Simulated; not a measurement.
# O4CaGeLi2, a composed functional: a self-consistent calculation at fixed positions

Program: an electronic-structure code (development build), plane waves with its own PAW datasets. The cell is strained, with displaced atoms. It was generated, and needn't be a real material.

## Input

Lengths are in Å, energies in eV and positions fractional. Keys for the starting density, mixing and convergence are left out.

```yaml
crystal:
  lattice:
    - [-2.562541, 2.599942, 3.347222]
    - [2.607107, -2.494468, 3.299743]
    - [2.549797, 2.481724, -3.265002]
  atoms:
    - { symbol: O, position: [0.355546, 0.330707, 0.395701] }
    - { symbol: O, position: [0.664256, 0.05, 0.012614] }
    - { symbol: O, position: [0.975897, 0.962813, 0.623959] }
    - { symbol: O, position: [0.051928, 0.653722, 0.989517] }
    - { symbol: Ca, position: [0.524099, 0.532265, 0.01262] }
    - { symbol: Ge, position: [0.979429, 0.994407, 0.974691] }
    - { symbol: Li, position: [0.739531, 0.235767, 0.48401] }
    - { symbol: Li, position: [0.249358, 0.747945, 0.482293] }
kpoints:
  mp_grid: { grid: [5, 5, 5], shift: [0.5, 0.0, 0.5] }
magnetization:
  spin_polarized: false
scf:
  occupations: { method: gaussian, width: 0.0272 }
  lower_state_search: "off"
hamiltonian:
  pseudopotentials: { kind: paw }
  xc: { exchange: r2scan, correlation: pbesol }
basis:
  ecutwfc: 500
```

## Result

- Free energy: -8833.1025 eV per cell, -1104.1378 eV per atom (its zero depends on the PAW datasets)
- Energy extrapolated to zero smearing: -8833.1025 eV per cell
- Valence electrons: 54
- k-points at the start of the run: 63
- Spin: not polarised

Electrons near each atom are the smooth valence density's integral over a sphere (radii in Å: O 0.95, Ca 1.40, Ge 1.40, Li 1.40). The spheres may overlap, only waves up to 11 Å⁻¹ are summed, and the values aren't ionic charges.

| Atom | Electrons |
|---|---|
| O 1 | 5.78 |
| O 2 | 5.88 |
| O 3 | 5.94 |
| O 4 | 5.82 |
| Ca 5 | 8.45 |
| Ge 6 | 15.61 |
| Li 7 | 3.91 |
| Li 8 | 3.58 |

Long-wave Fourier components of the smooth valence density, as the integral over the cell of the density times exp(-iG·r), in electrons:

| h k l | d, Å | Re | Im |
|---|---|---|---|
| 0 1 0 | 4.101 | 8.87 | 1.08 |
| 1 0 0 | 4.099 | 8.12 | 1.88 |
| 1 0 -1 | 4.047 | 7.94 | -0.47 |
| 0 1 -1 | 3.974 | 8.20 | 0.50 |
| 1 -1 0 | 3.628 | 14.9 | 0.45 |
| 0 0 1 | 3.609 | 15.0 | 1.09 |
| 1 1 -1 | 3.322 | 6.15 | -1.31 |
| 1 -1 -1 | 2.578 | 4.26 | 0.20 |
| 1 -1 1 | 2.540 | 4.50 | 3.75 |
| 1 1 0 | 2.485 | 16.4 | 13.0 |
| 2 0 -1 | 2.467 | 14.4 | -13.7 |
| 0 2 -1 | 2.434 | 16.3 | -15.4 |
| 1 1 -2 | 2.406 | 15.7 | 10.8 |
| 0 1 1 | 2.187 | 1.27 | 9.28 |

This state isn't known to be the ground state.
